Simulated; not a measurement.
# O, PBE: a self-consistent calculation at fixed positions

Program: an electronic-structure code (development build), plane waves with its own PAW datasets. The system is an isolated atom, molecule or cluster in a periodic box.

## Input

Lengths are in Å, energies in eV and positions fractional. Keys for the starting density, mixing and convergence are left out.

```yaml
crystal:
  lattice:
    - [8.900505, 0.0, 0.0]
    - [0.0, 6.729733, 0.0]
    - [0.0, 0.0, 5.953961]
  atoms:
    - { symbol: O, position: [0.295122, 0.700191, 0.327617] }
kpoints:
  mp_grid: { grid: [1, 1, 1], shift: [0.0, 0.0, 0.0] }
magnetization:
  spin_polarized: false
scf:
  occupations: { method: fermi_dirac }
  lower_state_search: "off"
hamiltonian:
  pseudopotentials: { kind: paw }
  xc: pbe
basis:
  ecutwfc: 420
```

## Result

- Free energy: -560.3331 eV per cell, -560.3331 eV per atom (its zero depends on the PAW datasets)
- Energy extrapolated to zero smearing: -560.1421 eV per cell
- Valence electrons: 6
- k-points at the start of the run: 1
- Spin: not polarised

Electrons near each atom are the smooth valence density's integral over a sphere (radii in Å: O 0.95). The spheres may overlap, only waves up to 11 Å⁻¹ are summed, and the values aren't ionic charges.

| Atom | Electrons |
|---|---|
| O 1 | 5.00 |

Long-wave Fourier components of the smooth valence density, as its integral over the cell times exp(-iG·r), in electrons:

| h k l | d, Å | Re | Im |
|---|---|---|---|
| 1 0 0 | 8.900 | -1.60 | -5.51 |
| 0 1 0 | 6.730 | -1.71 | 5.28 |
| 0 0 1 | 5.954 | -2.55 | -4.80 |
| 1 1 0 | 5.368 | 5.31 | 0.16 |
| 1 -1 0 | 5.368 | -4.40 | 2.99 |
| 1 0 1 | 4.949 | -3.74 | 3.63 |
| 1 0 -1 | 4.949 | 5.10 | 1.06 |
| 0 1 1 | 4.459 | 4.97 | -0.88 |
| 0 1 -1 | 4.459 | -3.52 | -3.63 |
| 2 0 0 | 4.450 | -4.26 | 2.71 |
| 1 1 1 | 3.987 | -2.14 | -4.35 |
| 1 1 -1 | 3.987 | -2.40 | 4.21 |
| 1 -1 1 | 3.987 | 4.28 | 2.27 |
| 1 -1 -1 | 3.987 | -0.53 | -4.82 |

This state isn't known to be the ground state.
